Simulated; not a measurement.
# In2Sb4S8Br2, r2SCAN: a self-consistent calculation at fixed positions

Program: an electronic-structure code (development build), plane waves with its own PAW datasets. The cell is strained, with displaced atoms. It was generated, and needn't be a real material.

## Input

Lengths are in Å, energies in eV and positions fractional. Keys for the starting density, mixing and convergence are left out.

```yaml
crystal:
  lattice:
    - [-0.005791, 3.899755, 0.001422]
    - [10.145789, -1.964985, 0.020713]
    - [-4.460816, 1.952739, -10.240935]
  atoms:
    - { symbol: In, position: [0.33834, 0.118197, 0.448313] }
    - { symbol: In, position: [0.588252, 0.886153, 0.569213] }
    - { symbol: Sb, position: [0.01053, 0.283107, 0.201476] }
    - { symbol: Sb, position: [0.017421, 0.668494, 0.782284] }
    - { symbol: Sb, position: [0.793367, 0.322852, 0.900239] }
    - { symbol: Sb, position: [0.257686, 0.668394, 0.070494] }
    - { symbol: S, position: [0.165133, 0.067394, 0.661531] }
    - { symbol: S, position: [0.857405, 0.903106, 0.298759] }
    - { symbol: S, position: [0.300822, 0.514855, 0.876124] }
    - { symbol: S, position: [0.70268, 0.463122, 0.118944] }
    - { symbol: S, position: [0.033832, 0.197, 0.003807] }
    - { symbol: S, position: [0.88873, 0.827736, 0.05101] }
    - { symbol: S, position: [0.430041, 0.177925, 0.211177] }
    - { symbol: S, position: [0.549888, 0.879045, 0.778857] }
    - { symbol: Br, position: [0.844791, 0.335655, 0.49772] }
    - { symbol: Br, position: [0.268778, 0.657822, 0.453664] }
kpoints:
  mp_grid: { grid: [5, 2, 2], shift: [0.5, 0.0, 0.0] }
magnetization:
  spin_polarized: false
scf:
  occupations: { method: fermi_dirac }
  lower_state_search: "off"
hamiltonian:
  pseudopotentials: { kind: paw }
  xc: r2scan
basis:
  ecutwfc: 500
```

## Result

- Free energy: -50051.9367 eV per cell, -3128.2460 eV per atom (its zero depends on the PAW datasets)
- Energy extrapolated to zero smearing: -50051.9250 eV per cell
- Valence electrons: 148
- k-points at the start of the run: 12
- Spin: not polarised

Electrons near each atom are the smooth valence density's integral over a sphere (radii in Å: In 1.40, Sb 1.40, S 1.32, Br 1.40). The spheres may overlap, only waves up to 11 Å⁻¹ are summed, and the values aren't ionic charges.

| Atom | Electrons |
|---|---|
| In 1 | 11.20 |
| In 2 | 11.53 |
| Sb 3 | 13.79 |
| Sb 4 | 12.80 |
| Sb 5 | 13.10 |
| Sb 6 | 13.29 |
| S 7 | 5.29 |
| S 8 | 5.14 |
| S 9 | 5.69 |
| S 10 | 5.42 |
| S 11 | 5.78 |
| S 12 | 5.24 |
| S 13 | 5.69 |
| S 14 | 5.22 |
| Br 15 | 6.10 |
| Br 16 | 6.17 |

Long-wave Fourier components of the smooth valence density, as its integral over the cell times exp(-iG·r), in electrons:

| h k l | d, Å | Re | Im |
|---|---|---|---|
| 0 0 1 | 10.232 | 12.6 | -0.55 |
| 0 1 0 | 9.291 | -1.92 | -3.53 |
| 0 1 -1 | 8.874 | -9.33 | 0.59 |
| 0 1 1 | 5.815 | -44.9 | -3.03 |
| 0 1 -2 | 5.512 | -8.14 | 6.65 |
| 0 0 2 | 5.116 | 9.37 | -3.60 |
| 0 2 -1 | 5.063 | -14.1 | -8.49 |
| 0 2 0 | 4.646 | -27.3 | -2.39 |
| 0 2 -2 | 4.437 | -1.54 | -3.24 |
| 0 1 2 | 3.873 | 10.3 | -5.96 |
| 1 -1 1 | 3.811 | -0.31 | -5.72 |
| 1 0 0 | 3.807 | 13.9 | -4.95 |
| 0 1 -3 | 3.721 | -14.8 | 4.47 |
| 0 2 1 | 3.707 | -15.8 | 7.24 |

This state isn't known to be the ground state.
